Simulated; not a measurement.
# Cu8Ba2S6, a composed functional: a self-consistent calculation at fixed positions

Program: an electronic-structure code (development build), plane waves with its own PAW datasets. The cell matches entry 1527568 of the Crystallography Open Database, at 1.003 times its volume per atom.

## Input

Lengths are in Å, energies in eV and positions fractional. Keys for the starting density, mixing and convergence are left out.

```yaml
crystal:
  lattice:
    - [2.03107487, 6.93825467, 0.0]
    - [2.03107487, -6.93825467, 0.0]
    - [0.0, 0.0, -10.38288439]
  atoms:
    - { symbol: Cu, position: [0.1076, 0.8924, 0.4691] }
    - { symbol: Cu, position: [0.8924, 0.1076, 0.9691] }
    - { symbol: Cu, position: [0.8924, 0.1076, 0.5309] }
    - { symbol: Cu, position: [0.1076, 0.8924, 0.0309] }
    - { symbol: Ba, position: [0.2456, 0.7544, 0.75] }
    - { symbol: Ba, position: [0.7544, 0.2456, 0.25] }
    - { symbol: S, position: [0.0684, 0.9316, 0.25] }
    - { symbol: S, position: [0.9316, 0.0684, 0.75] }
    - { symbol: S, position: [0.6492, 0.3508, 0.5536] }
    - { symbol: S, position: [0.3508, 0.6492, 0.0536] }
    - { symbol: S, position: [0.3508, 0.6492, 0.4464] }
    - { symbol: S, position: [0.6492, 0.3508, 0.9464] }
    - { symbol: Cu, position: [0.4977, 0.5023, 0.6268] }
    - { symbol: Cu, position: [0.5023, 0.4977, 0.1268] }
    - { symbol: Cu, position: [0.5023, 0.4977, 0.3732] }
    - { symbol: Cu, position: [0.4977, 0.5023, 0.8732] }
kpoints:
  mp_grid: { grid: [5, 5, 2], shift: [0.0, 0.0, 0.5] }
magnetization:
  spin_polarized: false
scf:
  occupations: { method: fermi_dirac }
  lower_state_search: "off"
hamiltonian:
  pseudopotentials: { kind: paw }
  xc:
    exchange: { pbe: { weight: 1.0, kappa: 0.835, mu: 0.2403 } }
    correlation: pbe
basis:
  ecutwfc: 420
```

## Result

- Free energy: -70462.9608 eV per cell, -4403.9351 eV per atom (its zero depends on the PAW datasets)
- Energy extrapolated to zero smearing: -70462.9590 eV per cell
- Valence electrons: 208
- k-points at the start of the run: 9
- Spin: not polarised

Electrons near each atom are the smooth valence density's integral over a sphere (radii in Å: Cu 1.40, Ba 1.40, S 1.32). The spheres may overlap, only waves up to 11 Å⁻¹ are summed, and the values aren't ionic charges.

| Atom | Electrons |
|---|---|
| Cu 1 | 18.68 |
| Cu 2 | 18.68 |
| Cu 3 | 18.68 |
| Cu 4 | 18.68 |
| Ba 5 | 7.41 |
| Ba 6 | 7.41 |
| S 7 | 5.42 |
| S 8 | 5.42 |
| S 9 | 5.47 |
| S 10 | 5.47 |
| S 11 | 5.47 |
| S 12 | 5.47 |
| Cu 13 | 18.62 |
| Cu 14 | 18.62 |
| Cu 15 | 18.62 |
| Cu 16 | 18.62 |

Long-wave Fourier components of the smooth valence density, as its integral over the cell times exp(-iG·r), in electrons:

| h k l | d, Å | Re | Im |
|---|---|---|---|
| 1 -1 0 | 6.938 | 72.1 | 0.00 |
| 1 -1 1 | 5.769 | -15.0 | 0.00 |
| 1 -1 -1 | 5.769 | 15.0 | 0.00 |
| 0 0 2 | 5.191 | 54.1 | 0.00 |
| 1 -1 2 | 4.157 | 13.6 | 0.00 |
| 1 -1 -2 | 4.157 | 13.6 | 0.00 |
| 0 1 0 | 3.898 | -15.9 | 0.00 |
| 1 0 0 | 3.898 | -15.9 | 0.00 |
| 0 1 1 | 3.650 | 4.38 | 0.00 |
| 0 1 -1 | 3.650 | -4.38 | 0.00 |
| 1 0 1 | 3.650 | -4.38 | 0.00 |
| 1 0 -1 | 3.650 | 4.38 | 0.00 |
| 2 -2 0 | 3.469 | 2.61 | 0.00 |
| 2 -2 1 | 3.290 | -16.5 | 0.00 |

This state isn't known to be the ground state.
